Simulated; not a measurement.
# Th2Mg4, r2SCAN: a self-consistent calculation at fixed positions

Program: an electronic-structure code (development build), plane waves with its own PAW datasets. The cell is strained, with displaced atoms. It was generated, and needn't be a real material.

## Input

Lengths are in Å, energies in eV and positions fractional. Keys for the starting density, mixing and convergence are left out.

```yaml
crystal:
  lattice:
    - [-0.018322, 4.301649, 4.359893]
    - [4.367401, -0.027111, 4.368682]
    - [4.33181, 4.274847, 0.00848]
  atoms:
    - { symbol: Th, position: [0.004854, 0.987462, 0.029271] }
    - { symbol: Th, position: [0.249547, 0.188805, 0.266919] }
    - { symbol: Mg, position: [0.684815, 0.636984, 0.573396] }
    - { symbol: Mg, position: [0.108236, 0.619029, 0.652846] }
    - { symbol: Mg, position: [0.624984, 0.571826, 0.123217] }
    - { symbol: Mg, position: [0.574433, 0.039015, 0.719903] }
kpoints:
  mp_grid: { grid: [4, 4, 4], shift: [0.5, 0.0, 0.0] }
magnetization:
  spin_polarized: false
scf:
  occupations: { method: fermi_dirac }
  lower_state_search: "off"
hamiltonian:
  pseudopotentials: { kind: paw }
  xc: r2scan
basis:
  ecutwfc: 500
```

## Result

- Free energy: -34193.7426 eV per cell, -5698.9571 eV per atom (its zero depends on the PAW datasets)
- Energy extrapolated to zero smearing: -34193.6532 eV per cell
- Valence electrons: 64
- k-points at the start of the run: 32
- Spin: not polarised

Electrons near each atom are the smooth valence density's integral over a sphere (radii in Å: Th 1.40, Mg 1.40). The spheres may overlap, only waves up to 11 Å⁻¹ are summed, and the values aren't ionic charges.

| Atom | Electrons |
|---|---|
| Th 1 | 8.48 |
| Th 2 | 8.45 |
| Mg 3 | 8.99 |
| Mg 4 | 8.95 |
| Mg 5 | 8.97 |
| Mg 6 | 9.03 |

Long-wave Fourier components of the smooth valence density, as its integral over the cell times exp(-iG·r), in electrons:

| h k l | d, Å | Re | Im |
|---|---|---|---|
| 0 1 0 | 5.039 | -0.68 | 7.52 |
| 1 0 0 | 5.026 | -2.78 | 4.51 |
| 1 1 1 | 4.997 | -1.98 | -9.58 |
| 0 0 1 | 4.984 | -1.36 | 4.28 |
| 1 1 0 | 4.360 | -7.83 | -3.91 |
| 0 1 1 | 4.359 | -1.17 | -2.76 |
| 1 0 1 | 4.302 | -2.31 | -0.45 |
| 1 2 1 | 3.089 | 7.63 | 3.02 |
| 1 -1 0 | 3.081 | 6.87 | -5.28 |
| 1 0 -1 | 3.076 | 3.40 | 0.16 |
| 0 1 -1 | 3.062 | 10.8 | -7.24 |
| 2 1 1 | 3.062 | 6.69 | 9.71 |
| 1 1 2 | 3.043 | 7.27 | -8.26 |
| 0 2 1 | 2.637 | 11.3 | 11.5 |

This state isn't known to be the ground state.
